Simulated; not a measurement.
# Ca8In4, revPBE: a self-consistent calculation at fixed positions

Program: an electronic-structure code (development build), plane waves with its own PAW datasets. The cell is strained, with displaced atoms. It was generated, and needn't be a real material.

## Input

Lengths are in Å, energies in eV and positions fractional. Keys for the starting density, mixing and convergence are left out.

```yaml
crystal:
  lattice:
    - [7.295957, 0.07847, -0.107287]
    - [0.057936, 5.455058, -0.05767]
    - [-0.147326, -0.10726, 10.009455]
  atoms:
    - { symbol: Ca, position: [0.027592, 0.239643, 0.7138] }
    - { symbol: Ca, position: [0.459117, 0.722842, 0.208238] }
    - { symbol: Ca, position: [0.558886, 0.251219, 0.804211] }
    - { symbol: Ca, position: [0.968947, 0.773913, 0.285598] }
    - { symbol: In, position: [0.236833, 0.264202, 0.381633] }
    - { symbol: In, position: [0.243401, 0.770389, 0.909695] }
    - { symbol: In, position: [0.712975, 0.271472, 0.088291] }
    - { symbol: In, position: [0.762269, 0.776674, 0.590293] }
    - { symbol: Ca, position: [0.166867, 0.265741, 0.055053] }
    - { symbol: Ca, position: [0.330929, 0.768538, 0.565371] }
    - { symbol: Ca, position: [0.661844, 0.256422, 0.422409] }
    - { symbol: Ca, position: [0.81758, 0.718789, 0.923339] }
kpoints:
  mp_grid: { grid: [3, 4, 2], shift: [0.5, 0.0, 0.5] }
magnetization:
  spin_polarized: false
scf:
  occupations: { method: cold, width: 0.1062 }
  lower_state_search: "off"
hamiltonian:
  pseudopotentials: { kind: paw }
  xc: revpbe
basis:
  ecutwfc: 420
```

## Result

- Free energy: -36978.7247 eV per cell, -3081.5604 eV per atom (its zero depends on the PAW datasets)
- Energy extrapolated to zero smearing: -36978.7238 eV per cell
- Valence electrons: 132
- k-points at the start of the run: 12
- Spin: not polarised

Electrons near each atom are the smooth valence density's integral over a sphere (radii in Å: Ca 1.40, In 1.40). The spheres may overlap, only waves up to 11 Å⁻¹ are summed, and the values aren't ionic charges.

| Atom | Electrons |
|---|---|
| Ca 1 | 8.34 |
| Ca 2 | 8.36 |
| Ca 3 | 8.38 |
| Ca 4 | 8.34 |
| In 5 | 11.46 |
| In 6 | 11.46 |
| In 7 | 11.48 |
| In 8 | 11.46 |
| Ca 9 | 8.42 |
| Ca 10 | 8.37 |
| Ca 11 | 8.40 |
| Ca 12 | 8.43 |

Long-wave Fourier components of the smooth valence density, as its integral over the cell times exp(-iG·r), in electrons:

| h k l | d, Å | Re | Im |
|---|---|---|---|
| 0 0 1 | 10.005 | 3.02 | -1.30 |
| 1 0 0 | 7.292 | -0.67 | 1.02 |
| 1 0 -1 | 5.976 | 6.44 | -3.18 |
| 1 0 1 | 5.813 | -0.51 | 1.91 |
| 0 1 0 | 5.453 | -0.68 | -0.46 |
| 0 0 2 | 5.002 | 7.93 | 4.17 |
| 0 1 -1 | 4.831 | 2.86 | -5.97 |
| 0 1 1 | 4.747 | -11.1 | 1.27 |
| 1 1 0 | 4.412 | 3.27 | 0.73 |
| 1 -1 0 | 4.324 | 0.67 | -3.25 |
| 1 0 -2 | 4.182 | -15.3 | -0.35 |
| 1 1 -1 | 4.089 | 7.79 | -1.19 |
| 1 0 2 | 4.070 | 11.2 | 2.24 |
| 1 1 1 | 3.986 | 12.6 | -2.69 |

This state isn't known to be the ground state.
